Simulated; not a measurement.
# Pt3NbSe4, r2SCAN: a self-consistent calculation at fixed positions

Program: an electronic-structure code (development build), plane waves with its own PAW datasets. The cell is a slab in vacuum. It was generated, and needn't be a real material.

## Input

Lengths are in Å, energies in eV and positions fractional. Keys for the starting density, mixing and convergence are left out.

```yaml
crystal:
  lattice:
    - [5.772777, 0.0, 0.0]
    - [-0.090044, -5.52155, 0.0]
    - [0.0, 0.0, 21.49289958]
  atoms:
    - { symbol: Pt, position: [0.482226, 5.5e-05, 0.46750831] }
    - { symbol: Pt, position: [0.987941, 0.493354, 0.46666828] }
    - { symbol: Pt, position: [0.463494, 0.489842, 0.60452056] }
    - { symbol: Nb, position: [0.489468, 0.496594, 0.46522995] }
    - { symbol: Se, position: [0.250446, 0.256859, 0.39547945] }
    - { symbol: Se, position: [0.721708, 0.247076, 0.53252944] }
    - { symbol: Se, position: [0.744155, 0.73929, 0.40106572] }
    - { symbol: Se, position: [0.228476, 0.734448, 0.53578917] }
kpoints:
  mp_grid: { grid: [3, 3, 1], shift: [0.0, 0.5, 0.0] }
magnetization:
  spin_polarized: false
scf:
  occupations: { method: fermi_dirac, width: 0.0173 }
  lower_state_search: "off"
hamiltonian:
  pseudopotentials: { kind: paw }
  xc: r2scan
efield:
  axis: 3
  dipole_correction: true
basis:
  ecutwfc: 500
```

## Result

- Free energy: -64086.9007 eV per cell, -8010.8626 eV per atom (its zero depends on the PAW datasets)
- Energy extrapolated to zero smearing: -64086.8955 eV per cell
- Valence electrons: 131
- k-points at the start of the run: 5
- Spin: not polarised

Electrons near each atom are the smooth valence density's integral over a sphere (radii in Å: Pt 1.40, Nb 1.40, Se 1.40). The spheres may overlap, only waves up to 11 Å⁻¹ are summed, and the values aren't ionic charges.

| Atom | Electrons |
|---|---|
| Pt 1 | 17.18 |
| Pt 2 | 17.16 |
| Pt 3 | 16.85 |
| Nb 4 | 11.67 |
| Se 5 | 15.15 |
| Se 6 | 15.32 |
| Se 7 | 15.19 |
| Se 8 | 15.27 |

Long-wave Fourier components of the smooth valence density, as its integral over the cell times exp(-iG·r), in electrons:

| h k l | d, Å | Re | Im |
|---|---|---|---|
| 0 0 1 | 21.493 | -118 | -11.4 |
| 0 0 2 | 10.746 | 83.9 | 19.0 |
| 0 0 3 | 7.164 | -42.8 | -20.8 |
| 1 0 0 | 5.772 | -26.8 | -4.89 |
| 1 0 1 | 5.574 | 24.8 | -2.95 |
| 1 0 -1 | 5.574 | 21.3 | 10.4 |
| 0 1 0 | 5.521 | -28.3 | -1.92 |
| 0 0 4 | 5.373 | 8.84 | 17.0 |
| 0 1 1 | 5.348 | 24.0 | -4.78 |
| 0 1 -1 | 5.348 | 24.6 | 7.69 |
| 1 0 2 | 5.085 | -16.6 | 8.70 |
| 1 0 -2 | 5.085 | -10.5 | -10.5 |
| 0 1 2 | 4.911 | -13.8 | 8.52 |
| 0 1 -2 | 4.911 | -14.3 | -9.32 |

This state isn't known to be the ground state.
